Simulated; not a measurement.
# As4Th2, BLYP with spin-orbit coupling: a self-consistent calculation at fixed positions

Program: an electronic-structure code (development build), plane waves with its own PAW datasets. The cell is a known structure type with other elements put in, at an estimated volume. It was generated, and needn't be a real material.

## Input

Lengths are in Å, energies in eV and positions fractional. Keys for the starting density, mixing and convergence are left out.

```yaml
crystal:
  lattice:
    - [4.142919, 0.0, 0.0]
    - [0.0, 4.142919, 0.0]
    - [0.0, 0.0, 8.729349]
  atoms:
    - { symbol: As, position: [0.0, 0.0, 0.0] }
    - { symbol: As, position: [0.5, 0.5, 0.0] }
    - { symbol: Th, position: [0.0, 0.5, 0.275] }
    - { symbol: Th, position: [0.5, 0.0, 0.725] }
    - { symbol: As, position: [0.0, 0.5, 0.637] }
    - { symbol: As, position: [0.5, 0.0, 0.363] }
kpoints:
  mp_grid: { grid: [4, 4, 2], shift: [0.5, 0.5, 0.0] }
magnetization:
  noncollinear: true
  spin_orbit: true
scf:
  occupations: { method: fermi_dirac }
hamiltonian:
  pseudopotentials: { kind: paw_fr }
  xc: blyp
basis:
  ecutwfc: 420
```

## Result

- Free energy: -46152.8926 eV per cell, -7692.1488 eV per atom (its zero depends on the PAW datasets)
- Energy extrapolated to zero smearing: -46152.8256 eV per cell
- Valence electrons: 84
- k-points at the start of the run: 6
- Spin: spinor wavefunctions, with every site's spin moment under 0.01 μB

Electrons near each atom are the smooth valence density's integral over a sphere (radii in Å: As 1.40, Th 1.40). The spheres may overlap, only waves up to 11 Å⁻¹ are summed, and the values aren't ionic charges.

| Atom | Electrons |
|---|---|
| As 1 | 14.00 |
| As 2 | 14.00 |
| Th 3 | 8.53 |
| Th 4 | 8.53 |
| As 5 | 14.22 |
| As 6 | 14.22 |

Long-wave Fourier components of the smooth valence density, as its integral over the cell times exp(-iG·r), in electrons:

| h k l | d, Å | Re | Im |
|---|---|---|---|
| 0 0 1 | 8.729 | 6.60 | 0.00 |
| 0 0 2 | 4.365 | 7.88 | 0.00 |
| 0 1 1 | 3.743 | 0.00 | -6.56 |
| 0 1 -1 | 3.743 | 0.00 | 6.56 |
| 1 0 1 | 3.743 | 0.00 | 6.56 |
| 1 0 -1 | 3.743 | 0.00 | -6.56 |
| 0 1 2 | 3.005 | 0.00 | 17.7 |
| 0 1 -2 | 3.005 | 0.00 | -17.7 |
| 1 0 2 | 3.005 | 0.00 | -17.7 |
| 1 0 -2 | 3.005 | 0.00 | 17.7 |
| 1 1 0 | 2.929 | -7.27 | 0.00 |
| 1 -1 0 | 2.929 | -7.27 | 0.00 |
| 0 0 3 | 2.910 | 39.6 | 0.00 |
| 1 1 1 | 2.777 | 32.6 | 0.00 |

This state isn't known to be the ground state.
